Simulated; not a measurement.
# S4CdAl2, a composed functional: a self-consistent calculation at fixed positions

Program: an electronic-structure code (development build), plane waves with its own PAW datasets. The cell is a known structure type with other elements put in, at an estimated volume, with no exact symmetry. It was generated, and needn't be a real material.

## Input

Lengths are in Å, energies in eV and positions fractional. Keys for the starting density, mixing and convergence are left out.

```yaml
crystal:
  lattice:
    - [-0.11666146, 5.53171301, 0.07150608]
    - [5.55783129, -0.11666146, 0.07870601]
    - [2.64759348, 2.64121158, -5.10997795]
  atoms:
    - { symbol: S, position: [0.366759, 0.381403, 0.741745] }
    - { symbol: S, position: [0.616182, 0.11271, 0.263252] }
    - { symbol: S, position: [0.889887, 0.876882, 0.733569] }
    - { symbol: S, position: [0.121232, 0.628628, 0.249009] }
    - { symbol: Cd, position: [0.498839, 0.500645, 0.002122] }
    - { symbol: Al, position: [0.746131, 0.249361, 0.503559] }
    - { symbol: Al, position: [0.004324, 0.001943, 0.996007] }
kpoints:
  mp_grid: { grid: [4, 4, 4], shift: [0.0, 0.0, 0.0] }
magnetization:
  spin_polarized: false
scf:
  occupations: { method: fermi_dirac }
  lower_state_search: "off"
hamiltonian:
  pseudopotentials: { kind: paw }
  xc:
    exchange: { pbe: { weight: 1.0, kappa: 0.841, mu: 0.2128 } }
    correlation: lyp
basis:
  ecutwfc: 420
```

## Result

- Free energy: -12936.6117 eV per cell, -1848.0874 eV per atom (its zero depends on the PAW datasets)
- Energy extrapolated to zero smearing: -12936.6117 eV per cell
- Valence electrons: 50
- k-points at the start of the run: 36
- Spin: not polarised

Electrons near each atom are the smooth valence density's integral over a sphere (radii in Å: S 1.32, Cd 1.40, Al 1.40). The spheres may overlap, only waves up to 11 Å⁻¹ are summed, and the values aren't ionic charges.

| Atom | Electrons |
|---|---|
| S 1 | 5.46 |
| S 2 | 5.44 |
| S 3 | 5.44 |
| S 4 | 5.44 |
| Cd 5 | 19.03 |
| Al 6 | 2.20 |
| Al 7 | 2.17 |

Long-wave Fourier components of the smooth valence density, as its integral over the cell times exp(-iG·r), in electrons:

| h k l | d, Å | Re | Im |
|---|---|---|---|
| 0 0 1 | 5.182 | 16.0 | -0.19 |
| 0 1 0 | 4.955 | -15.2 | -0.97 |
| 1 0 0 | 4.931 | -15.1 | 0.69 |
| 0 1 1 | 4.836 | -15.5 | 1.43 |
| 1 0 1 | 4.824 | -14.8 | -1.16 |
| 1 -1 0 | 4.003 | 15.5 | 0.08 |
| 1 1 1 | 3.836 | 15.3 | -0.21 |
| 1 -1 1 | 3.171 | 14.7 | 11.8 |
| 1 -1 -1 | 3.166 | 15.0 | -11.4 |
| 1 1 0 | 3.142 | 14.8 | 11.6 |
| 1 1 2 | 3.028 | 15.0 | -11.2 |
| 0 1 -1 | 2.972 | -13.4 | 0.42 |
| 1 0 -1 | 2.965 | -13.1 | -1.11 |
| 0 1 2 | 2.896 | -12.4 | 0.14 |

This state isn't known to be the ground state.
